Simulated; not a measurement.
# AgO6CrBa2, a composed functional: a self-consistent calculation at fixed positions

Program: an electronic-structure code (development build), plane waves with its own PAW datasets. The cell is a known structure type with other elements put in, then strained and with its atoms displaced. It was generated, and needn't be a real material.

## Input

Lengths are in Å, energies in eV and positions fractional. Keys for the starting density, mixing and convergence are left out.

```yaml
crystal:
  lattice:
    - [-0.060584, 4.036572, 4.100259]
    - [4.126465, -0.044423, 4.084098]
    - [4.081139, 3.975085, 0.000903]
  atoms:
    - { symbol: Ag, position: [0.031915, 0.978937, 0.008611] }
    - { symbol: O, position: [0.735509, 0.317381, 0.226708] }
    - { symbol: O, position: [0.27746, 0.696667, 0.267966] }
    - { symbol: O, position: [0.270488, 0.755736, 0.714871] }
    - { symbol: O, position: [0.740854, 0.270585, 0.729746] }
    - { symbol: O, position: [0.304559, 0.237231, 0.710003] }
    - { symbol: O, position: [0.727786, 0.742895, 0.273862] }
    - { symbol: Cr, position: [0.518409, 0.47901, 0.471812] }
    - { symbol: Ba, position: [0.25159, 0.231664, 0.266292] }
    - { symbol: Ba, position: [0.778472, 0.705448, 0.762442] }
kpoints:
  mp_grid: { grid: [4, 4, 4], shift: [0.0, 0.5, 0.0] }
magnetization:
  spin_polarized: false
scf:
  occupations: { method: fermi_dirac }
  lower_state_search: "off"
hamiltonian:
  pseudopotentials: { kind: paw }
  xc:
    exchange: { pbe: { weight: 1.0, kappa: 0.497, mu: 0.115 } }
    correlation: pbe
basis:
  ecutwfc: 420
```

## Result

- Free energy: -25874.7709 eV per cell, -2587.4771 eV per atom (its zero depends on the PAW datasets)
- Energy extrapolated to zero smearing: -25874.7095 eV per cell
- Valence electrons: 89
- k-points at the start of the run: 32
- Spin: not polarised

Electrons near each atom are the smooth valence density's integral over a sphere (radii in Å: Ag 1.40, O 0.95, Cr 1.40, Ba 1.40). The spheres may overlap, only waves up to 11 Å⁻¹ are summed, and the values aren't ionic charges.

| Atom | Electrons |
|---|---|
| Ag 1 | 18.21 |
| O 2 | 5.69 |
| O 3 | 5.65 |
| O 4 | 5.53 |
| O 5 | 5.54 |
| O 6 | 5.59 |
| O 7 | 5.55 |
| Cr 8 | 15.15 |
| Ba 9 | 7.38 |
| Ba 10 | 7.40 |

Long-wave Fourier components of the smooth valence density, as its integral over the cell times exp(-iG·r), in electrons:

| h k l | d, Å | Re | Im |
|---|---|---|---|
| 1 0 0 | 4.769 | 0.15 | -1.58 |
| 0 1 0 | 4.744 | -0.99 | 0.69 |
| 1 1 1 | 4.676 | 2.98 | -3.86 |
| 0 0 1 | 4.674 | 0.49 | -2.90 |
| 0 1 1 | 4.133 | 24.7 | 6.03 |
| 1 1 0 | 4.092 | 25.1 | -3.63 |
| 1 0 1 | 4.027 | 25.1 | 0.54 |
| 1 -1 0 | 2.922 | 18.5 | -9.90 |
| 1 0 -1 | 2.913 | 19.6 | -2.02 |
| 1 2 1 | 2.902 | 18.7 | 7.42 |
| 2 1 1 | 2.876 | 18.3 | -3.61 |
| 0 1 -1 | 2.864 | 18.0 | -0.70 |
| 1 1 2 | 2.848 | 17.7 | -0.38 |
| 1 -1 -1 | 2.506 | -0.13 | 1.66 |

This state isn't known to be the ground state.
